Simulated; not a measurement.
# Zn10Na10Sb10, a composed functional: a self-consistent calculation at fixed positions

Program: an electronic-structure code (development build), plane waves with its own PAW datasets. The cell is a slab in vacuum. It was generated, and needn't be a real material.

## Input

Lengths are in Å, energies in eV and positions fractional. Keys for the starting density, mixing and convergence are left out.

```yaml
crystal:
  lattice:
    - [4.588703, 0.0, 0.0]
    - [0.056343, -4.471133, 0.0]
    - [0.0, 0.0, 48.294009]
  atoms:
    - { symbol: Zn, position: [0.787544, 0.821655, 0.142246] }
    - { symbol: Zn, position: [0.76952, 0.743562, 0.301817] }
    - { symbol: Zn, position: [0.82087, 0.850394, 0.459029] }
    - { symbol: Zn, position: [0.857468, 0.843431, 0.613653] }
    - { symbol: Zn, position: [0.817736, 0.835573, 0.774568] }
    - { symbol: Zn, position: [0.22585, 0.219116, 0.142819] }
    - { symbol: Zn, position: [0.324121, 0.31202, 0.299839] }
    - { symbol: Zn, position: [0.30451, 0.294001, 0.455299] }
    - { symbol: Zn, position: [0.348591, 0.350224, 0.618023] }
    - { symbol: Zn, position: [0.323316, 0.304309, 0.772659] }
    - { symbol: Na, position: [0.32885, 0.789106, 0.089284] }
    - { symbol: Na, position: [0.220549, 0.771773, 0.239317] }
    - { symbol: Na, position: [0.271332, 0.765662, 0.403422] }
    - { symbol: Na, position: [0.359764, 0.822659, 0.563078] }
    - { symbol: Na, position: [0.382502, 0.828646, 0.717364] }
    - { symbol: Na, position: [0.7436, 0.231619, 0.03834] }
    - { symbol: Na, position: [0.775213, 0.218761, 0.196182] }
    - { symbol: Na, position: [0.756046, 0.273801, 0.354486] }
    - { symbol: Na, position: [0.815148, 0.296567, 0.515479] }
    - { symbol: Na, position: [0.837413, 0.274232, 0.672238] }
    - { symbol: Sb, position: [0.241899, 0.77416, 0.01313] }
    - { symbol: Sb, position: [0.172287, 0.752642, 0.181694] }
    - { symbol: Sb, position: [0.301904, 0.804937, 0.334681] }
    - { symbol: Sb, position: [0.337215, 0.789717, 0.492077] }
    - { symbol: Sb, position: [0.321482, 0.822255, 0.65279] }
    - { symbol: Sb, position: [0.807543, 0.268394, 0.112158] }
    - { symbol: Sb, position: [0.829777, 0.267051, 0.264123] }
    - { symbol: Sb, position: [0.75051, 0.29401, 0.425756] }
    - { symbol: Sb, position: [0.811435, 0.327388, 0.582511] }
    - { symbol: Sb, position: [0.847442, 0.329572, 0.743597] }
kpoints:
  mp_grid: { grid: [4, 4, 1], shift: [0.0, 0.0, 0.0] }
magnetization:
  spin_polarized: false
scf:
  occupations: { method: fermi_dirac }
  lower_state_search: "off"
hamiltonian:
  pseudopotentials: { kind: paw }
  xc: { exchange: { rpw86: 0.58, b88: 0.42 }, correlation: lyp }
basis:
  ecutwfc: 420
```

## Result

- Free energy: -113526.7182 eV per cell, -3784.2239 eV per atom (its zero depends on the PAW datasets)
- Energy extrapolated to zero smearing: -113526.5190 eV per cell
- Valence electrons: 360
- k-points at the start of the run: 10
- Spin: not polarised

Electrons near each atom are the smooth valence density's integral over a sphere (radii in Å: Zn 1.40, Na 1.40, Sb 1.40). The spheres may overlap, only waves up to 11 Å⁻¹ are summed, and the values aren't ionic charges.

| Atom | Electrons |
|---|---|
| Zn 1 | 11.33 |
| Zn 2 | 11.14 |
| Zn 3 | 11.21 |
| Zn 4 | 11.18 |
| Zn 5 | 11.06 |
| Zn 6 | 11.27 |
| Zn 7 | 11.13 |
| Zn 8 | 11.24 |
| Zn 9 | 11.17 |
| Zn 10 | 11.07 |
| Na 11 | 8.20 |
| Na 12 | 8.30 |
| Na 13 | 8.22 |
| Na 14 | 8.21 |
| Na 15 | 8.23 |
| Na 16 | 8.21 |
| Na 17 | 8.30 |
| Na 18 | 8.22 |
| Na 19 | 8.21 |
| Na 20 | 8.22 |
| Sb 21 | 12.89 |
| Sb 22 | 13.25 |
| Sb 23 | 13.21 |
| Sb 24 | 13.17 |
| Sb 25 | 13.20 |
| Sb 26 | 13.31 |
| Sb 27 | 13.14 |
| Sb 28 | 13.29 |
| Sb 29 | 13.24 |
| Sb 30 | 13.23 |

Long-wave Fourier components of the smooth valence density, as its integral over the cell times exp(-iG·r), in electrons:

| h k l | d, Å | Re | Im |
|---|---|---|---|
| 0 0 1 | 48.294 | -73.0 | -48.9 |
| 0 0 2 | 24.147 | -28.4 | -61.7 |
| 0 0 3 | 16.098 | 3.83 | -37.4 |
| 0 0 4 | 12.073 | 9.59 | -6.09 |
| 0 0 5 | 9.659 | 4.48 | 6.41 |
| 0 0 6 | 8.049 | -3.28 | 69.1 |
| 0 0 7 | 6.899 | 22.2 | -69.6 |
| 0 0 8 | 6.037 | 23.7 | -17.9 |
| 0 0 9 | 5.366 | 25.8 | -0.74 |
| 0 0 10 | 4.829 | -4.03 | -5.69 |
| 1 0 0 | 4.588 | 8.27 | 3.49 |
| 1 0 1 | 4.568 | 10.0 | -14.4 |
| 1 0 -1 | 4.568 | 15.8 | 3.87 |
| 1 0 2 | 4.508 | -12.3 | -19.6 |

This state isn't known to be the ground state.
